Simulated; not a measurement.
# TeSn, a composed functional: a self-consistent calculation at fixed positions

Program: an electronic-structure code (development build), plane waves with its own PAW datasets. The cell matches entry 1539753 of the Crystallography Open Database, at 1.001 times its volume per atom.

## Input

Lengths are in Å, energies in eV and positions fractional. Keys for the starting density, mixing and convergence are left out.

```yaml
crystal:
  lattice:
    - [0.0, 3.146267, 3.146267]
    - [3.146267, 0.0, 3.146267]
    - [3.146267, 3.146267, 0.0]
  atoms:
    - { symbol: Te, position: [0.5, 0.5, 0.5] }
    - { symbol: Sn, position: [0.0, 0.0, 0.0] }
kpoints:
  mp_grid: { grid: [3, 3, 3], shift: [0, 0, 0] }
magnetization:
  spin_polarized: false
scf:
  occupations: { method: gaussian, width: 0.042 }
hamiltonian:
  pseudopotentials: { kind: paw }
  xc: { preset: r2scan0, exx: 0.234 }
basis:
  ecutwfc: 500
```

## Result

The hybrid ran on the mesh above. Its free energy and density were then corrected to a 5×5×5 mesh, by adding the change that an r2SCAN run showed between the two meshes.

- Free energy: -13033.8019 eV per cell, -6516.9010 eV per atom (its zero depends on the PAW datasets)
- Valence electrons: 30
- k-points at the start of the run: 4
- Spin: not polarised

Electrons near each atom are the smooth valence density's integral over a sphere (radii in Å: Te 1.40, Sn 1.40). The spheres may overlap, only waves up to 11 Å⁻¹ are summed, and the values aren't ionic charges.

| Atom | Electrons |
|---|---|
| Te 1 | 14.13 |
| Sn 2 | 12.02 |

Long-wave Fourier components of the smooth valence density, as its integral over the cell times exp(-iG·r), in electrons:

| h k l | d, Å | Re | Im |
|---|---|---|---|
| 0 1 0 | 3.633 | -1.56 | 0.00 |
| 1 0 0 | 3.633 | -1.56 | 0.00 |
| 1 1 1 | 3.633 | -1.56 | 0.00 |
| 0 0 1 | 3.633 | -1.56 | 0.00 |
| 1 1 0 | 3.146 | 18.2 | 0.00 |
| 0 1 1 | 3.146 | 18.2 | 0.00 |
| 1 0 1 | 3.146 | 18.2 | 0.00 |
| 0 1 -1 | 2.225 | 12.8 | 0.00 |
| 1 0 -1 | 2.225 | 12.8 | 0.00 |
| 1 2 1 | 2.225 | 12.8 | 0.00 |
| 1 -1 0 | 2.225 | 12.8 | 0.00 |
| 2 1 1 | 2.225 | 12.8 | 0.00 |
| 1 1 2 | 2.225 | 12.8 | 0.00 |
| 0 2 1 | 1.897 | -0.63 | 0.00 |

This state isn't known to be the ground state.
